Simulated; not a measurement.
# Rb16O16, PBEsol: a self-consistent calculation at fixed positions

Program: an electronic-structure code (development build), plane waves with its own PAW datasets. The cell is strained, with displaced atoms. It was generated, and needn't be a real material.

## Input

Lengths are in Å, energies in eV and positions fractional. Keys for the starting density, mixing and convergence are left out.

```yaml
crystal:
  lattice:
    - [4.29378, 7.217506, 6.098691]
    - [8.588256, -0.00552, 0.006039]
    - [4.285179, 7.221739, -6.097658]
  atoms:
    - { symbol: Rb, position: [0.1141, 0.361206, 0.138558] }
    - { symbol: Rb, position: [0.115138, 0.361959, 0.634877] }
    - { symbol: Rb, position: [0.105697, 0.870392, 0.136149] }
    - { symbol: Rb, position: [0.133078, 0.888727, 0.62785] }
    - { symbol: Rb, position: [0.615835, 0.376861, 0.130252] }
    - { symbol: Rb, position: [0.627686, 0.366657, 0.606944] }
    - { symbol: Rb, position: [0.620827, 0.888529, 0.124435] }
    - { symbol: Rb, position: [0.620523, 0.875117, 0.621966] }
    - { symbol: Rb, position: [0.371281, 0.140703, 0.374191] }
    - { symbol: Rb, position: [0.385913, 0.11555, 0.863053] }
    - { symbol: Rb, position: [0.359836, 0.644991, 0.356728] }
    - { symbol: Rb, position: [0.393207, 0.613558, 0.878199] }
    - { symbol: Rb, position: [0.8554, 0.128576, 0.352729] }
    - { symbol: Rb, position: [0.874849, 0.123669, 0.884977] }
    - { symbol: Rb, position: [0.862544, 0.61908, 0.39256] }
    - { symbol: Rb, position: [0.89394, 0.611998, 0.873124] }
    - { symbol: O, position: [0.189587, 0.983143, 0.315488] }
    - { symbol: O, position: [0.180377, 0.01302, 0.820451] }
    - { symbol: O, position: [0.219412, 0.479068, 0.303847] }
    - { symbol: O, position: [0.187, 0.491598, 0.800224] }
    - { symbol: O, position: [0.680685, 0.011709, 0.297877] }
    - { symbol: O, position: [0.687842, 0.979552, 0.812668] }
    - { symbol: O, position: [0.686888, 0.508028, 0.317686] }
    - { symbol: O, position: [0.679841, 0.478083, 0.811584] }
    - { symbol: O, position: [0.315705, 0.985709, 0.191313] }
    - { symbol: O, position: [0.326999, 0.991103, 0.681348] }
    - { symbol: O, position: [0.317127, 0.484232, 0.174524] }
    - { symbol: O, position: [0.295007, 0.500191, 0.696036] }
    - { symbol: O, position: [0.839156, 0.017234, 0.158944] }
    - { symbol: O, position: [0.814664, 0.978391, 0.697382] }
    - { symbol: O, position: [0.825287, 0.47857, 0.206664] }
    - { symbol: O, position: [0.817261, 0.495135, 0.689415] }
kpoints:
  mp_grid: { grid: [2, 3, 2], shift: [0.0, 0.5, 0.0] }
magnetization:
  spin_polarized: false
scf:
  occupations: { method: fermi_dirac }
  lower_state_search: "off"
hamiltonian:
  pseudopotentials: { kind: paw }
  xc: pbesol
basis:
  ecutwfc: 420
```

## Result

- Free energy: -60434.8311 eV per cell, -1888.5885 eV per atom (its zero depends on the PAW datasets)
- Energy extrapolated to zero smearing: -60434.7478 eV per cell
- Valence electrons: 240
- k-points at the start of the run: 8
- Spin: not polarised

Electrons near each atom are the smooth valence density's integral over a sphere (radii in Å: Rb 1.40, O 0.95). The spheres may overlap, only waves up to 11 Å⁻¹ are summed, and the values aren't ionic charges.

| Atom | Electrons |
|---|---|
| Rb 1 | 7.49 |
| Rb 2 | 7.50 |
| Rb 3 | 7.51 |
| Rb 4 | 7.48 |
| Rb 5 | 7.49 |
| Rb 6 | 7.48 |
| Rb 7 | 7.48 |
| Rb 8 | 7.49 |
| Rb 9 | 7.51 |
| Rb 10 | 7.49 |
| Rb 11 | 7.52 |
| Rb 12 | 7.48 |
| Rb 13 | 7.52 |
| Rb 14 | 7.51 |
| Rb 15 | 7.49 |
| Rb 16 | 7.49 |
| O 17 | 5.56 |
| O 18 | 5.41 |
| O 19 | 5.72 |
| O 20 | 5.90 |
| O 21 | 5.41 |
| O 22 | 5.60 |
| O 23 | 5.55 |
| O 24 | 5.49 |
| O 25 | 5.56 |
| O 26 | 5.42 |
| O 27 | 5.71 |
| O 28 | 5.89 |
| O 29 | 5.44 |
| O 30 | 5.59 |
| O 31 | 5.55 |
| O 32 | 5.50 |

Long-wave Fourier components of the smooth valence density, as its integral over the cell times exp(-iG·r), in electrons:

| h k l | d, Å | Re | Im |
|---|---|---|---|
| 0 0 1 | 9.322 | 1.06 | -1.70 |
| 1 0 0 | 9.316 | -0.37 | 0.44 |
| 0 1 0 | 7.386 | 1.46 | -4.25 |
| 1 1 1 | 7.378 | 4.35 | -2.63 |
| 1 0 1 | 7.222 | 1.59 | 1.55 |
| 1 1 0 | 7.027 | 0.89 | -1.11 |
| 0 1 1 | 7.017 | 0.05 | -1.24 |
| 1 0 -1 | 6.098 | 1.86 | -0.38 |
| 0 1 -1 | 5.040 | 3.89 | -1.00 |
| 1 -1 0 | 5.035 | -1.61 | 1.15 |
| 2 1 1 | 5.033 | -2.65 | -1.41 |
| 1 1 2 | 5.031 | 2.71 | -0.20 |
| 1 1 -1 | 4.706 | 3.30 | 9.85 |
| 2 1 0 | 4.702 | 0.64 | -0.34 |

This state isn't known to be the ground state.
